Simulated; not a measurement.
# TiRb2Cl6, a composed functional: a self-consistent calculation at fixed positions

Program: an electronic-structure code (development build), plane waves with its own PAW datasets. The cell is a known structure type with other elements put in, at an estimated volume. It was generated, and needn't be a real material.

## Input

Lengths are in Å, energies in eV and positions fractional. Keys for the starting density, mixing and convergence are left out.

```yaml
crystal:
  lattice:
    - [0.0, 4.96797, 4.96797]
    - [4.96797, 0.0, 4.96797]
    - [4.96797, 4.96797, 0.0]
  atoms:
    - { symbol: Ti, position: [0.0, 0.0, 0.0] }
    - { symbol: Rb, position: [0.25, 0.25, 0.25] }
    - { symbol: Rb, position: [0.75, 0.75, 0.75] }
    - { symbol: Cl, position: [0.237, 0.763, 0.763] }
    - { symbol: Cl, position: [0.763, 0.237, 0.763] }
    - { symbol: Cl, position: [0.763, 0.237, 0.237] }
    - { symbol: Cl, position: [0.237, 0.763, 0.237] }
    - { symbol: Cl, position: [0.763, 0.763, 0.237] }
    - { symbol: Cl, position: [0.237, 0.237, 0.763] }
kpoints:
  mp_grid: { grid: [2, 2, 2], shift: [0, 0, 0] }
magnetization:
  spin_polarized: false
scf:
  occupations: { method: fermi_dirac }
hamiltonian:
  pseudopotentials: { kind: paw }
  xc: { exchange: pbe, correlation: pbe, exx: { coeff: 0.349 } }
basis:
  ecutwfc: 420
```

## Result

The hybrid ran on the mesh above. Its free energy and density were then corrected to a 3×3×3 mesh, by adding the change that a PBE run showed between the two meshes.

- Free energy: -15541.9996 eV per cell, -1726.8888 eV per atom (its zero depends on the PAW datasets)
- Valence electrons: 72
- k-points at the start of the run: 3
- Spin: not polarised

Electrons near each atom are the smooth valence density's integral over a sphere (radii in Å: Ti 1.40, Rb 1.40, Cl 1.28). The spheres may overlap, only waves up to 11 Å⁻¹ are summed, and the values aren't ionic charges.

| Atom | Electrons |
|---|---|
| Ti 1 | 10.90 |
| Rb 2 | 7.44 |
| Rb 3 | 7.44 |
| Cl 4 | 6.26 |
| Cl 5 | 6.26 |
| Cl 6 | 6.26 |
| Cl 7 | 6.26 |
| Cl 8 | 6.26 |
| Cl 9 | 6.26 |

Long-wave Fourier components of the smooth valence density, as its integral over the cell times exp(-iG·r), in electrons:

| h k l | d, Å | Re | Im |
|---|---|---|---|
| 0 0 1 | 5.737 | 12.8 | 0.00 |
| 0 1 0 | 5.737 | 12.8 | 0.00 |
| 1 0 0 | 5.737 | 12.8 | 0.00 |
| 1 1 1 | 5.737 | 12.8 | 0.00 |
| 0 1 1 | 4.968 | 7.67 | 0.00 |
| 1 0 1 | 4.968 | 7.67 | 0.00 |
| 1 1 0 | 4.968 | 7.67 | 0.00 |
| 0 1 -1 | 3.513 | 9.42 | 0.00 |
| 1 0 -1 | 3.513 | 9.42 | 0.00 |
| 1 1 2 | 3.513 | 9.42 | 0.00 |
| 1 2 1 | 3.513 | 9.42 | 0.00 |
| 1 -1 0 | 3.513 | 9.42 | 0.00 |
| 2 1 1 | 3.513 | 9.42 | 0.00 |
| 0 1 2 | 2.996 | 6.41 | 0.00 |

This state isn't known to be the ground state.
